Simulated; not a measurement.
# Tl8, r2SCAN: a self-consistent calculation at fixed positions

Program: an electronic-structure code (development build), plane waves with its own PAW datasets. The cell is disordered. It was generated, and needn't be a real material.

## Input

Lengths are in Å, energies in eV and positions fractional. Keys for the starting density, mixing and convergence are left out.

```yaml
crystal:
  lattice:
    - [7.186019, 0.596324, 0.665639]
    - [1.916586, 5.96514, 1.135232]
    - [-0.08731, 1.927637, 6.166491]
  atoms:
    - { symbol: Tl, position: [0.690067, 0.931006, 0.001033] }
    - { symbol: Tl, position: [0.243561, 0.151656, 0.113394] }
    - { symbol: Tl, position: [0.856736, 0.763808, 0.524176] }
    - { symbol: Tl, position: [0.008831, 0.167813, 0.669124] }
    - { symbol: Tl, position: [0.406969, 0.747055, 0.631738] }
    - { symbol: Tl, position: [0.773442, 0.388571, 0.012946] }
    - { symbol: Tl, position: [0.153837, 0.661406, 0.151903] }
    - { symbol: Tl, position: [0.559994, 0.308889, 0.472913] }
kpoints:
  mp_grid: { grid: [3, 4, 3], shift: [0.5, 0.5, 0.0] }
magnetization:
  spin_polarized: false
scf:
  occupations: { method: fermi_dirac }
  lower_state_search: "off"
hamiltonian:
  pseudopotentials: { kind: paw }
  xc: r2scan
basis:
  ecutwfc: 500
```

## Result

- Free energy: -91667.8767 eV per cell, -11458.4846 eV per atom (its zero depends on the PAW datasets)
- Energy extrapolated to zero smearing: -91667.8099 eV per cell
- Valence electrons: 104
- k-points at the start of the run: 18
- Spin: not polarised

Electrons near each atom are the smooth valence density's integral over a sphere (radii in Å: Tl 1.40). The spheres may overlap, only waves up to 11 Å⁻¹ are summed, and the values aren't ionic charges.

| Atom | Electrons |
|---|---|
| Tl 1 | 11.29 |
| Tl 2 | 11.26 |
| Tl 3 | 11.28 |
| Tl 4 | 11.29 |
| Tl 5 | 11.26 |
| Tl 6 | 11.31 |
| Tl 7 | 11.28 |
| Tl 8 | 11.28 |

Long-wave Fourier components of the smooth valence density, as its integral over the cell times exp(-iG·r), in electrons:

| h k l | d, Å | Re | Im |
|---|---|---|---|
| 1 0 0 | 6.633 | 2.73 | 7.19 |
| 0 0 1 | 5.760 | 2.09 | 0.36 |
| 0 1 0 | 5.247 | 4.06 | 0.02 |
| 1 1 0 | 5.228 | 3.84 | -1.59 |
| 0 1 1 | 5.195 | 1.51 | -0.67 |
| 1 1 1 | 4.871 | 5.68 | 2.32 |
| 1 0 -1 | 4.562 | 13.0 | -0.61 |
| 1 0 1 | 4.163 | -2.96 | -0.36 |
| 1 -1 -1 | 3.594 | 4.32 | -0.71 |
| 1 -1 0 | 3.503 | -0.17 | -0.97 |
| 2 1 0 | 3.485 | -12.3 | -5.56 |
| 2 0 0 | 3.316 | -8.77 | -2.35 |
| 1 1 -1 | 3.309 | -21.5 | -9.41 |
| 2 1 1 | 3.284 | 31.0 | 0.98 |

This state isn't known to be the ground state.
